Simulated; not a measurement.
# In3, a composed functional: a self-consistent calculation at fixed positions

Program: an electronic-structure code (development build), plane waves with its own PAW datasets. The cell is a known structure type with other elements put in, at an estimated volume. It was generated, and needn't be a real material.

## Input

Lengths are in Å, energies in eV and positions fractional. Keys for the starting density, mixing and convergence are left out.

```yaml
crystal:
  lattice:
    - [0.0, 4.32655, 0.0]
    - [3.862821, -2.163275, 0.0]
    - [-0.119011, 0.0, -3.610339]
  atoms:
    - { symbol: In, position: [0.324, 0.648, 0.325] }
    - { symbol: In, position: [0.676, 0.352, 0.675] }
    - { symbol: In, position: [0.0, 0.0, 0.0] }
kpoints:
  mp_grid: { grid: [5, 5, 5], shift: [0.0, 0.0, 0.5] }
magnetization:
  spin_polarized: false
scf:
  occupations: { method: fermi_dirac }
  lower_state_search: "off"
hamiltonian:
  pseudopotentials: { kind: paw }
  xc: { exchange: { b88: 0.41, slater: 0.59 }, correlation: lyp }
basis:
  ecutwfc: 420
```

## Result

- Free energy: -16457.8516 eV per cell, -5485.9505 eV per atom (its zero depends on the PAW datasets)
- Energy extrapolated to zero smearing: -16457.8279 eV per cell
- Valence electrons: 39
- k-points at the start of the run: 39
- Spin: not polarised

Electrons near each atom are the smooth valence density's integral over a sphere (radii in Å: In 1.40). The spheres may overlap, only waves up to 11 Å⁻¹ are summed, and the values aren't ionic charges.

| Atom | Electrons |
|---|---|
| In 1 | 11.74 |
| In 2 | 11.74 |
| In 3 | 11.75 |

Long-wave Fourier components of the smooth valence density, as its integral over the cell times exp(-iG·r), in electrons:

| h k l | d, Å | Re | Im |
|---|---|---|---|
| 0 1 0 | 3.861 | -1.79 | 0.00 |
| 1 0 0 | 3.774 | 0.93 | 0.00 |
| 1 -1 0 | 3.774 | 0.93 | 0.00 |
| 0 0 1 | 3.610 | 0.80 | 0.00 |
| 0 1 -1 | 2.681 | 0.78 | 0.00 |
| 1 0 -1 | 2.630 | 19.9 | 0.00 |
| 1 -1 1 | 2.630 | 19.9 | 0.00 |
| 0 1 1 | 2.595 | 19.5 | 0.00 |
| 1 0 1 | 2.588 | -1.22 | 0.00 |
| 1 -1 -1 | 2.588 | -1.22 | 0.00 |
| 1 1 0 | 2.212 | 16.0 | 0.00 |
| 1 -2 0 | 2.212 | 16.0 | 0.00 |
| 2 -1 0 | 2.163 | 15.7 | 0.00 |
| 0 2 0 | 1.930 | 1.89 | 0.00 |

This state isn't known to be the ground state.
